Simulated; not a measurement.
# TeK2, r2SCAN with spin-orbit coupling: a self-consistent calculation at fixed positions

Program: an electronic-structure code (development build), plane waves with its own PAW datasets. The cell is a known structure type with other elements put in, at an estimated volume. It was generated, and needn't be a real material.

## Input

Lengths are in Å, energies in eV and positions fractional. Keys for the starting density, mixing and convergence are left out.

```yaml
crystal:
  lattice:
    - [0.0, 4.198986, 4.198986]
    - [4.198986, 0.0, 4.198986]
    - [4.198986, 4.198986, 0.0]
  atoms:
    - { symbol: Te, position: [0.0, 0.0, 0.0] }
    - { symbol: K, position: [0.25, 0.25, 0.25] }
    - { symbol: K, position: [0.75, 0.75, 0.75] }
kpoints:
  mp_grid: { grid: [4, 4, 4], shift: [0.0, 0.0, 0.0] }
magnetization:
  noncollinear: true
  spin_orbit: true
scf:
  occupations: { method: fermi_dirac }
hamiltonian:
  pseudopotentials: { kind: paw_fr }
  xc: r2scan
basis:
  ecutwfc: 500
```

## Result

- Free energy: -10071.0210 eV per cell, -3357.0070 eV per atom (its zero depends on the PAW datasets)
- Energy extrapolated to zero smearing: -10071.0210 eV per cell
- Valence electrons: 34
- k-points at the start of the run: 8
- Spin: spinor wavefunctions, with every site's spin moment under 0.01 μB

Electrons near each atom are the smooth valence density's integral over a sphere (radii in Å: Te 1.40, K 1.40). The spheres may overlap, only waves up to 11 Å⁻¹ are summed, and the values aren't ionic charges.

| Atom | Electrons |
|---|---|
| Te 1 | 14.14 |
| K 2 | 7.81 |
| K 3 | 7.81 |

Long-wave Fourier components of the smooth valence density, as its integral over the cell times exp(-iG·r), in electrons:

| h k l | d, Å | Re | Im |
|---|---|---|---|
| 0 0 1 | 4.849 | 13.1 | 0.00 |
| 0 1 0 | 4.849 | 13.1 | 0.00 |
| 1 0 0 | 4.849 | 13.1 | 0.00 |
| 1 1 1 | 4.849 | 13.1 | 0.00 |
| 0 1 1 | 4.199 | -0.68 | 0.00 |
| 1 0 1 | 4.199 | -0.68 | 0.00 |
| 1 1 0 | 4.199 | -0.68 | 0.00 |
| 0 1 -1 | 2.969 | 19.2 | 0.00 |
| 1 0 -1 | 2.969 | 19.2 | 0.00 |
| 1 1 2 | 2.969 | 19.2 | 0.00 |
| 1 -1 0 | 2.969 | 19.2 | 0.00 |
| 1 2 1 | 2.969 | 19.2 | 0.00 |
| 2 1 1 | 2.969 | 19.2 | 0.00 |
| 0 1 2 | 2.532 | 7.81 | 0.00 |

This state isn't known to be the ground state.
